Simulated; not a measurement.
# S6WSr2Ni, a composed functional: a self-consistent calculation at fixed positions

Program: an electronic-structure code (development build), plane waves with its own PAW datasets. The cell is a known structure type with other elements put in, at an estimated volume. It was generated, and needn't be a real material.

## Input

Lengths are in Å, energies in eV and positions fractional. Keys for the starting density, mixing and convergence are left out.

```yaml
crystal:
  lattice:
    - [0.0, 6.55259742, 0.0]
    - [6.55259742, 0.0, 0.0]
    - [3.27629871, 3.27629871, -4.66532588]
  atoms:
    - { symbol: S, position: [0.227, 0.289, 0.0] }
    - { symbol: S, position: [0.289, 0.773, 0.0] }
    - { symbol: S, position: [0.773, 0.711, 0.0] }
    - { symbol: S, position: [0.711, 0.227, 0.0] }
    - { symbol: S, position: [0.255, 0.255, 0.49] }
    - { symbol: S, position: [0.745, 0.745, 0.51] }
    - { symbol: W, position: [0.5, 0.5, 0.0] }
    - { symbol: Sr, position: [0.75, 0.25, 0.5] }
    - { symbol: Sr, position: [0.25, 0.75, 0.5] }
    - { symbol: Ni, position: [0.0, 0.0, 0.0] }
kpoints:
  mp_grid: { grid: [4, 4, 4], shift: [0.0, 0.0, 0.0] }
magnetization:
  spin_polarized: false
scf:
  occupations: { method: fermi_dirac }
  lower_state_search: "off"
hamiltonian:
  pseudopotentials: { kind: paw }
  xc:
    exchange: { pbe: { weight: 1.0, kappa: 0.641, mu: 0.1904 } }
    correlation: lda
basis:
  ecutwfc: 420
```

## Result

- Free energy: -28893.6150 eV per cell, -2889.3615 eV per atom (its zero depends on the PAW datasets)
- Energy extrapolated to zero smearing: -28893.5243 eV per cell
- Valence electrons: 88
- k-points at the start of the run: 14
- Spin: not polarised

Electrons near each atom are the smooth valence density's integral over a sphere (radii in Å: S 1.32, W 1.40, Sr 1.40, Ni 1.38). The spheres may overlap, only waves up to 11 Å⁻¹ are summed, and the values aren't ionic charges.

| Atom | Electrons |
|---|---|
| S 1 | 5.56 |
| S 2 | 5.56 |
| S 3 | 5.56 |
| S 4 | 5.56 |
| S 5 | 5.55 |
| S 6 | 5.55 |
| W 7 | 12.99 |
| Sr 8 | 7.97 |
| Sr 9 | 7.97 |
| Ni 10 | 17.61 |

Long-wave Fourier components of the smooth valence density, as its integral over the cell times exp(-iG·r), in electrons:

| h k l | d, Å | Re | Im |
|---|---|---|---|
| 0 1 0 | 5.362 | 3.95 | 0.00 |
| 0 1 1 | 5.362 | 3.95 | 0.00 |
| 1 0 0 | 5.362 | 3.95 | 0.00 |
| 1 0 1 | 5.362 | 3.95 | 0.00 |
| 0 0 1 | 4.665 | 21.3 | 0.00 |
| 1 1 1 | 4.633 | 20.5 | 0.00 |
| 1 -1 0 | 4.633 | 20.5 | 0.00 |
| 1 1 0 | 3.288 | 25.6 | 0.00 |
| 1 1 2 | 3.288 | 25.6 | 0.00 |
| 1 -1 1 | 3.288 | 25.6 | 0.00 |
| 1 -1 -1 | 3.288 | 25.6 | 0.00 |
| 0 2 1 | 3.276 | 27.0 | 0.00 |
| 2 0 1 | 3.276 | 27.0 | 0.00 |
| 0 1 2 | 2.810 | 6.42 | 0.00 |

This state isn't known to be the ground state.
